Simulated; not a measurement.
# Cu2Se2, LDA +U: a self-consistent calculation at fixed positions

Program: an electronic-structure code (development build), plane waves with its own PAW datasets. The cell is a known structure type with other elements put in, at an estimated volume. It was generated, and needn't be a real material.

## Input

Lengths are in Å, energies in eV and positions fractional. Keys for the starting density, mixing and convergence are left out.

```yaml
crystal:
  lattice:
    - [5.2222756, 2.6111378, 2.6111378]
    - [2.6111378, 5.2222756, 2.6111378]
    - [2.6111378, 2.6111378, 5.2222756]
  atoms:
    - { symbol: Cu, position: [0.0, 0.0, 0.0], spin: 1.0 }
    - { symbol: Cu, position: [0.5, 0.5, 0.5], spin: 1.0 }
    - { symbol: Se, position: [0.25, 0.25, 0.25] }
    - { symbol: Se, position: [0.75, 0.75, 0.75] }
kpoints:
  mp_grid: { grid: [6, 6, 6], shift: [0.0, 0.0, 0.0] }
magnetization:
  spin_polarized: true
scf:
  occupations: { method: fermi_dirac, width: 0.0625 }
hamiltonian:
  pseudopotentials: { kind: paw }
  xc: lda
  hubbard:
    projectors: all-electron-ortho-atomic
    sites: [{ species: Cu, l: d, u_eff: 6.83 }]
basis:
  ecutwfc: 420
```

## Result

- Free energy: -23876.3680 eV per cell, -5969.0920 eV per atom (its zero depends on the PAW datasets)
- Energy extrapolated to zero smearing: -23876.3547 eV per cell
- Valence electrons: 70
- k-points at the start of the run: 32
- Spin: collinear, with every site's spin moment under 0.01 μB

Electrons near each atom are the smooth valence density's integral over a sphere (radii in Å: Cu 1.40, Se 1.40). The spheres may overlap, only waves up to 11 Å⁻¹ are summed, and the values aren't ionic charges.

| Atom | Electrons |
|---|---|
| Cu 1 | 18.46 |
| Cu 2 | 18.46 |
| Se 3 | 14.84 |
| Se 4 | 14.84 |

Long-wave Fourier components of the smooth valence density, as the integral over the cell of the density times exp(-iG·r), in electrons:

| h k l | d, Å | Re | Im |
|---|---|---|---|
| 2 2 2 | 3.015 | 7.49 | 0.00 |
| 0 1 1 | 3.015 | 7.52 | 0.00 |
| 1 0 1 | 3.015 | 7.52 | 0.00 |
| 1 1 0 | 3.015 | 7.52 | 0.00 |
| 1 1 2 | 2.611 | 46.8 | 0.00 |
| 1 2 1 | 2.611 | 46.8 | 0.00 |
| 2 1 1 | 2.611 | 46.8 | 0.00 |
| 2 3 3 | 1.846 | 35.8 | 0.00 |
| 3 3 2 | 1.846 | 35.8 | 0.00 |
| 1 -1 0 | 1.846 | 35.7 | 0.00 |
| 0 1 -1 | 1.846 | 35.7 | 0.00 |
| 1 0 -1 | 1.846 | 35.7 | 0.00 |
| 3 2 3 | 1.846 | 35.8 | 0.00 |
| 3 1 2 | 1.575 | 6.33 | 0.00 |

This state isn't known to be the ground state.
